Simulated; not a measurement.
# O9P3KNi, r2SCAN: a self-consistent calculation at fixed positions

Program: an electronic-structure code (development build), plane waves with its own PAW datasets. The cell matches entry 1526546 of the Crystallography Open Database, at 1.010 times its volume per atom.

## Input

Lengths are in Å, energies in eV and positions fractional. Keys for the starting density, mixing and convergence are left out.

```yaml
crystal:
  lattice:
    - [5.055142, 2.918587, 2.328666]
    - [-5.055142, 2.918587, 2.328666]
    - [0.0, -5.837173, 2.328666]
  atoms:
    - { symbol: O, position: [0.6401, 0.9022, 0.9425] }
    - { symbol: O, position: [0.9425, 0.6401, 0.9022] }
    - { symbol: O, position: [0.9022, 0.9425, 0.6401] }
    - { symbol: P, position: [0.4795, 0.0311, 0.8974] }
    - { symbol: P, position: [0.8974, 0.4795, 0.0311] }
    - { symbol: P, position: [0.0311, 0.8974, 0.4795] }
    - { symbol: O, position: [0.2751, 0.8695, 0.6217] }
    - { symbol: O, position: [0.6217, 0.2751, 0.8695] }
    - { symbol: O, position: [0.8695, 0.6217, 0.2751] }
    - { symbol: K, position: [0.4933, 0.4933, 0.4933] }
    - { symbol: O, position: [0.3653, 0.0995, 0.0686] }
    - { symbol: O, position: [0.0686, 0.3653, 0.0995] }
    - { symbol: O, position: [0.0995, 0.0686, 0.3653] }
    - { symbol: Ni, position: [0.0, 0.0, 0.0] }
kpoints:
  mp_grid: { grid: [4, 4, 4], shift: [0.5, 0.5, 0.5] }
magnetization:
  spin_polarized: false
scf:
  occupations: { method: fermi_dirac }
  lower_state_search: "off"
hamiltonian:
  pseudopotentials: { kind: paw }
  xc: r2scan
basis:
  ecutwfc: 500
```

## Result

- Free energy: -14788.7236 eV per cell, -1056.3374 eV per atom (its zero depends on the PAW datasets)
- Energy extrapolated to zero smearing: -14788.5909 eV per cell
- Valence electrons: 96
- k-points at the start of the run: 12
- Spin: not polarised

Electrons near each atom are the smooth valence density's integral over a sphere (radii in Å: O 0.95, P 1.39, K 1.40, Ni 1.38). The spheres may overlap, only waves up to 11 Å⁻¹ are summed, and the values aren't ionic charges.

| Atom | Electrons |
|---|---|
| O 1 | 5.96 |
| O 2 | 5.96 |
| O 3 | 5.96 |
| P 4 | 9.57 |
| P 5 | 9.57 |
| P 6 | 9.57 |
| O 7 | 6.04 |
| O 8 | 6.04 |
| O 9 | 6.04 |
| K 10 | 7.82 |
| O 11 | 5.95 |
| O 12 | 5.95 |
| O 13 | 5.95 |
| Ni 14 | 17.57 |

Long-wave Fourier components of the smooth valence density, as the integral over the cell of the density times exp(-iG·r), in electrons:

| h k l | d, Å | Re | Im |
|---|---|---|---|
| 0 1 0 | 5.461 | 22.6 | 2.72 |
| 0 0 1 | 5.461 | 22.6 | 2.72 |
| 1 0 0 | 5.461 | 22.6 | 2.72 |
| 0 1 -1 | 5.055 | 18.2 | -17.3 |
| 1 0 -1 | 5.055 | 18.2 | 17.3 |
| 1 -1 0 | 5.055 | 18.2 | -17.3 |
| 1 1 -1 | 3.710 | -4.97 | -6.25 |
| 1 -1 1 | 3.710 | -4.97 | -6.25 |
| 1 -1 -1 | 3.710 | -4.97 | 6.25 |
| 1 1 0 | 3.244 | 7.05 | -0.57 |
| 0 1 1 | 3.244 | 7.05 | -0.57 |
| 1 0 1 | 3.244 | 7.05 | -0.57 |
| 0 2 -1 | 2.991 | 16.1 | 0.16 |
| 0 1 -2 | 2.991 | 13.9 | 1.38 |

This state isn't known to be the ground state. Spin polarisation was switched off, and a magnetic state may lie much lower.
